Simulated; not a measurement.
# Be2Li2P2Cr2O4H4, PBE: a self-consistent calculation at fixed positions

Program: an electronic-structure code (development build), plane waves with its own PAW datasets. The cell is a stack of two films. It was generated, and needn't be a real material.

## Input

Lengths are in Å, energies in eV and positions fractional. Keys for the starting density, mixing and convergence are left out.

```yaml
crystal:
  lattice:
    - [4.305877, -0.088464, -0.022583]
    - [0.068556, -3.299476, -0.058]
    - [-0.059658, 0.197714, 11.513325]
  atoms:
    - { symbol: Be, position: [0.950462, 0.74599, 0.251632] }
    - { symbol: Be, position: [0.455232, 0.246933, 0.252328] }
    - { symbol: Li, position: [0.955531, 0.245851, 0.079667] }
    - { symbol: Li, position: [0.452422, 0.746424, 0.424186] }
    - { symbol: P, position: [0.954644, 0.248036, 0.362788] }
    - { symbol: P, position: [0.453414, 0.74583, 0.141334] }
    - { symbol: Cr, position: [0.478102, 0.797361, 0.606652] }
    - { symbol: Cr, position: [0.978236, 0.300565, 0.805102] }
    - { symbol: O, position: [0.829676, 0.797947, 0.703085] }
    - { symbol: O, position: [0.123325, 0.800208, 0.906862] }
    - { symbol: O, position: [0.331382, 0.299508, 0.708355] }
    - { symbol: O, position: [0.625615, 0.299361, 0.901457] }
    - { symbol: H, position: [0.000264, 0.798464, 0.622451] }
    - { symbol: H, position: [0.954939, 0.798767, 0.589343] }
    - { symbol: H, position: [0.497745, 0.296743, 0.787278] }
    - { symbol: H, position: [0.454166, 0.297468, 0.821505] }
kpoints:
  mp_grid: { grid: [4, 6, 2], shift: [0.5, 0.5, 0.0] }
magnetization:
  spin_polarized: false
scf:
  occupations: { method: fermi_dirac }
  lower_state_search: "off"
hamiltonian:
  pseudopotentials: { kind: paw }
  xc: pbe
basis:
  ecutwfc: 420
```

## Result

- Free energy: -11173.1248 eV per cell, -698.3203 eV per atom (its zero depends on the PAW datasets)
- Energy extrapolated to zero smearing: -11172.8746 eV per cell
- Valence electrons: 76
- k-points at the start of the run: 24
- Spin: not polarised

Electrons near each atom are the smooth valence density's integral over a sphere (radii in Å: Be 1.31, Li 1.40, P 1.39, Cr 1.40, O 0.95, H 0.66). The spheres may overlap, only waves up to 11 Å⁻¹ are summed, and the values aren't ionic charges.

| Atom | Electrons |
|---|---|
| Be 1 | 2.17 |
| Be 2 | 2.17 |
| Li 3 | 2.57 |
| Li 4 | 3.00 |
| P 5 | 4.60 |
| P 6 | 4.57 |
| Cr 7 | 13.52 |
| Cr 8 | 13.94 |
| O 9 | 5.79 |
| O 10 | 5.45 |
| O 11 | 5.79 |
| O 12 | 5.63 |
| H 13 | 1.31 |
| H 14 | 1.19 |
| H 15 | 1.29 |
| H 16 | 1.27 |

Long-wave Fourier components of the smooth valence density, as its integral over the cell times exp(-iG·r), in electrons:

| h k l | d, Å | Re | Im |
|---|---|---|---|
| 0 0 1 | 11.508 | -0.53 | 28.5 |
| 0 0 2 | 5.754 | -14.2 | -0.03 |
| 1 0 -1 | 4.043 | 11.0 | -1.64 |
| 1 0 1 | 4.018 | 9.95 | 4.11 |
| 0 0 3 | 3.836 | -0.37 | 3.20 |
| 1 0 -2 | 3.462 | -6.03 | -16.6 |
| 1 0 2 | 3.431 | -10.4 | 13.8 |
| 0 1 0 | 3.296 | -0.09 | 0.47 |
| 0 1 -1 | 3.198 | -6.86 | -11.4 |
| 0 1 1 | 3.140 | -0.41 | -13.7 |
| 0 1 -2 | 2.903 | -13.1 | 15.2 |
| 0 0 4 | 2.877 | -13.2 | -0.74 |
| 1 0 -3 | 2.877 | -7.89 | 10.3 |
| 1 0 3 | 2.850 | -5.24 | -11.3 |

This state isn't known to be the ground state.
